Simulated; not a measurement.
# SrTiO3, a composed functional: a self-consistent calculation at fixed positions

Program: an electronic-structure code (development build), plane waves with its own PAW datasets. The cell is strained, with displaced atoms. It was generated, and needn't be a real material.

## Input

Lengths are in Å, energies in eV and positions fractional. Keys for the starting density, mixing and convergence are left out.

```yaml
crystal:
  lattice:
    - [3.825405, -0.005462, -0.025208]
    - [-0.005462, 3.696129, 0.092532]
    - [-0.025208, 0.092532, 3.910088]
  atoms:
    - { symbol: Sr, position: [0.997926, 0.994087, 0.001119] }
    - { symbol: Ti, position: [0.494515, 0.526991, 0.521354], spin: 1.0 }
    - { symbol: O, position: [0.99873, 0.526073, 0.517386] }
    - { symbol: O, position: [0.49747, 0.005292, 0.510694] }
    - { symbol: O, position: [0.486639, 0.511753, 0.022757] }
kpoints:
  mp_grid: { grid: [3, 3, 3], shift: [0, 0, 0] }
magnetization:
  spin_polarized: true
scf:
  occupations: { method: fermi_dirac }
hamiltonian:
  pseudopotentials: { kind: paw }
  xc: { exchange: pbesol, correlation: pbesol, exx: { coeff: 0.193 } }
basis:
  ecutwfc: 420
```

## Result

The hybrid ran on the mesh above. Its free energy and density were then corrected to a 5×5×5 mesh, by adding the change that a PBEsol run showed between the two meshes.

- Free energy: -7680.1144 eV per cell, -1536.0229 eV per atom (its zero depends on the PAW datasets)
- Valence electrons: 40
- k-points at the start of the run: 14
- Spin: collinear, with every site's spin moment under 0.01 μB

Electrons near each atom are the smooth valence density's integral over a sphere (radii in Å: Sr 1.40, Ti 1.40, O 0.95). The spheres may overlap, only waves up to 11 Å⁻¹ are summed, and the values aren't ionic charges.

| Atom | Electrons |
|---|---|
| Sr 1 | 8.12 |
| Ti 2 | 12.63 |
| O 3 | 5.81 |
| O 4 | 5.86 |
| O 5 | 5.78 |

Long-wave Fourier components of the smooth valence density, as its integral over the cell times exp(-iG·r), in electrons:

| h k l | d, Å | Re | Im |
|---|---|---|---|
| 0 0 1 | 3.906 | -7.51 | 1.27 |
| 1 0 0 | 3.825 | -7.53 | -0.69 |
| 0 1 0 | 3.693 | -7.31 | 2.66 |
| 0 1 1 | 2.751 | 6.16 | -1.68 |
| 1 0 -1 | 2.751 | 6.53 | 0.09 |
| 1 0 1 | 2.716 | 6.40 | -0.16 |
| 1 -1 0 | 2.660 | 6.12 | 0.97 |
| 1 1 0 | 2.654 | 6.20 | 0.08 |
| 0 1 -1 | 2.621 | 6.13 | -0.72 |
| 1 -1 -1 | 2.245 | 8.16 | 0.57 |
| 1 1 1 | 2.222 | 8.07 | -0.11 |
| 1 1 -1 | 2.169 | 7.67 | 0.70 |
| 1 -1 1 | 2.155 | 7.64 | -0.26 |
| 0 0 2 | 1.953 | 15.3 | -3.13 |

This state isn't known to be the ground state.
